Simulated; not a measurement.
# La4Mg4, PBE: a self-consistent calculation at fixed positions

Program: an electronic-structure code (development build), plane waves with its own PAW datasets. The cell is strained, with displaced atoms. It was generated, and needn't be a real material.

## Input

Lengths are in Å, energies in eV and positions fractional. Keys for the starting density, mixing and convergence are left out.

```yaml
crystal:
  lattice:
    - [7.94437, 0.018464, -0.00433]
    - [0.018464, 7.873197, 0.014507]
    - [-0.002165, 0.007254, 4.000226]
  atoms:
    - { symbol: La, position: [0.97954, 0.985514, 0.940826] }
    - { symbol: La, position: [0.014838, 0.511546, 0.02026] }
    - { symbol: La, position: [0.529216, 0.028471, 0.97579] }
    - { symbol: La, position: [0.458671, 0.568015, 0.026884] }
    - { symbol: Mg, position: [0.240769, 0.283464, 0.437135] }
    - { symbol: Mg, position: [0.253364, 0.741138, 0.491811] }
    - { symbol: Mg, position: [0.741938, 0.233356, 0.444268] }
    - { symbol: Mg, position: [0.737326, 0.759494, 0.526065] }
kpoints:
  mp_grid: { grid: [3, 3, 5], shift: [0.0, 0.0, 0.5] }
magnetization:
  spin_polarized: false
scf:
  occupations: { method: fermi_dirac }
  lower_state_search: "off"
hamiltonian:
  pseudopotentials: { kind: paw }
  xc: pbe
basis:
  ecutwfc: 420
```

## Result

- Free energy: -32694.9435 eV per cell, -4086.8679 eV per atom (its zero depends on the PAW datasets)
- Energy extrapolated to zero smearing: -32694.7985 eV per cell
- Valence electrons: 84
- k-points at the start of the run: 23
- Spin: not polarised

Electrons near each atom are the smooth valence density's integral over a sphere (radii in Å: La 1.40, Mg 1.40). The spheres may overlap, only waves up to 11 Å⁻¹ are summed, and the values aren't ionic charges.

| Atom | Electrons |
|---|---|
| La 1 | 8.21 |
| La 2 | 8.23 |
| La 3 | 8.24 |
| La 4 | 8.28 |
| Mg 5 | 8.89 |
| Mg 6 | 9.04 |
| Mg 7 | 8.92 |
| Mg 8 | 8.96 |

Long-wave Fourier components of the smooth valence density, as its integral over the cell times exp(-iG·r), in electrons:

| h k l | d, Å | Re | Im |
|---|---|---|---|
| 1 0 0 | 7.944 | -0.54 | -0.39 |
| 0 1 0 | 7.873 | -0.28 | 3.97 |
| 1 1 0 | 5.605 | 0.35 | 7.42 |
| 1 -1 0 | 5.579 | -2.19 | 10.3 |
| 0 0 1 | 4.000 | -7.65 | -3.64 |
| 2 0 0 | 3.972 | -9.73 | -1.46 |
| 0 2 0 | 3.937 | -10.2 | -4.58 |
| 1 0 -1 | 3.574 | 3.33 | -1.39 |
| 0 1 1 | 3.572 | -5.21 | 5.37 |
| 1 0 1 | 3.571 | -1.99 | 0.88 |
| 0 1 -1 | 3.561 | 6.73 | -3.62 |
| 2 1 0 | 3.553 | -0.87 | -0.22 |
| 2 -1 0 | 3.540 | 3.51 | -3.45 |
| 1 2 0 | 3.534 | 4.84 | 5.53 |

This state isn't known to be the ground state.
